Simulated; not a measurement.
# CuS2Na, a composed functional: a self-consistent calculation at fixed positions

Program: an electronic-structure code (development build), plane waves with its own PAW datasets. The cell is a known structure type with other elements put in, at an estimated volume. It was generated, and needn't be a real material.

## Input

Lengths are in Å, energies in eV and positions fractional. Keys for the starting density, mixing and convergence are left out.

```yaml
crystal:
  lattice:
    - [1.69443704, 2.93485009, 0.0]
    - [-1.69443704, 2.93485009, 0.0]
    - [0.0, -1.95656267, 7.09644957]
  atoms:
    - { symbol: Cu, position: [0.0, 0.0, 0.0], spin: 1.0 }
    - { symbol: S, position: [0.61, 0.61, 0.83] }
    - { symbol: Na, position: [0.83, 0.83, 0.49] }
    - { symbol: S, position: [0.4, 0.4, 0.2] }
kpoints:
  mp_grid: { grid: [4, 4, 2], shift: [0, 0, 0] }
magnetization:
  spin_polarized: true
scf:
  occupations: { method: methfessel_paxton, width: 0.0582 }
hamiltonian:
  pseudopotentials: { kind: paw }
  xc:
    exchange: pbe
    correlation: pbe
    exx: { coeff: 0.182, omega: 0.13 }
basis:
  ecutwfc: 420
```

## Result

The hybrid ran on the mesh above. Its free energy and density were then corrected to a 6×6×3 mesh, by adding the change that a PBE run showed between the two meshes.

- Free energy: -9916.6540 eV per cell, -2479.1635 eV per atom (its zero depends on the PAW datasets)
- Valence electrons: 40
- Spin: collinear
- Total spin moment of the cell: about -0.7 μB

Electrons near each atom are the smooth valence density's integral over a sphere (radii in Å: Cu 1.40, S 1.32, Na 1.40). The spheres may overlap, only waves up to 11 Å⁻¹ are summed, and the values aren't ionic charges. The spin moments are the program's own, from other spheres that don't overlap.

| Atom | Electrons | Spin moment, μB |
|---|---|---|
| Cu 1 | 18.87 | -0.25 |
| S 2 | 5.32 | -0.12 |
| Na 3 | 8.27 | -0.01 |
| S 4 | 5.28 | -0.14 |

Long-wave Fourier components of the smooth valence density, as its integral over the cell times exp(-iG·r), in electrons:

| h k l | d, Å | Re | Im |
|---|---|---|---|
| 0 0 1 | 7.096 | 13.8 | -0.93 |
| 0 0 2 | 3.548 | 17.9 | 1.76 |
| 0 1 0 | 2.907 | 13.5 | 5.92 |
| 1 0 0 | 2.907 | 13.5 | 5.91 |
| 1 1 -1 | 2.907 | 13.5 | -5.92 |
| 0 1 -1 | 2.829 | 11.8 | -5.43 |
| 1 0 -1 | 2.829 | 11.9 | -5.43 |
| 1 1 0 | 2.829 | 11.9 | 5.43 |
| 1 1 -2 | 2.570 | 7.52 | 5.21 |
| 0 1 1 | 2.570 | 7.56 | -5.22 |
| 1 0 1 | 2.570 | 7.55 | -5.22 |
| 0 1 -2 | 2.416 | 19.6 | 5.37 |
| 1 0 -2 | 2.416 | 19.6 | 5.37 |
| 1 1 1 | 2.416 | 19.6 | -5.37 |

This state isn't known to be the ground state.
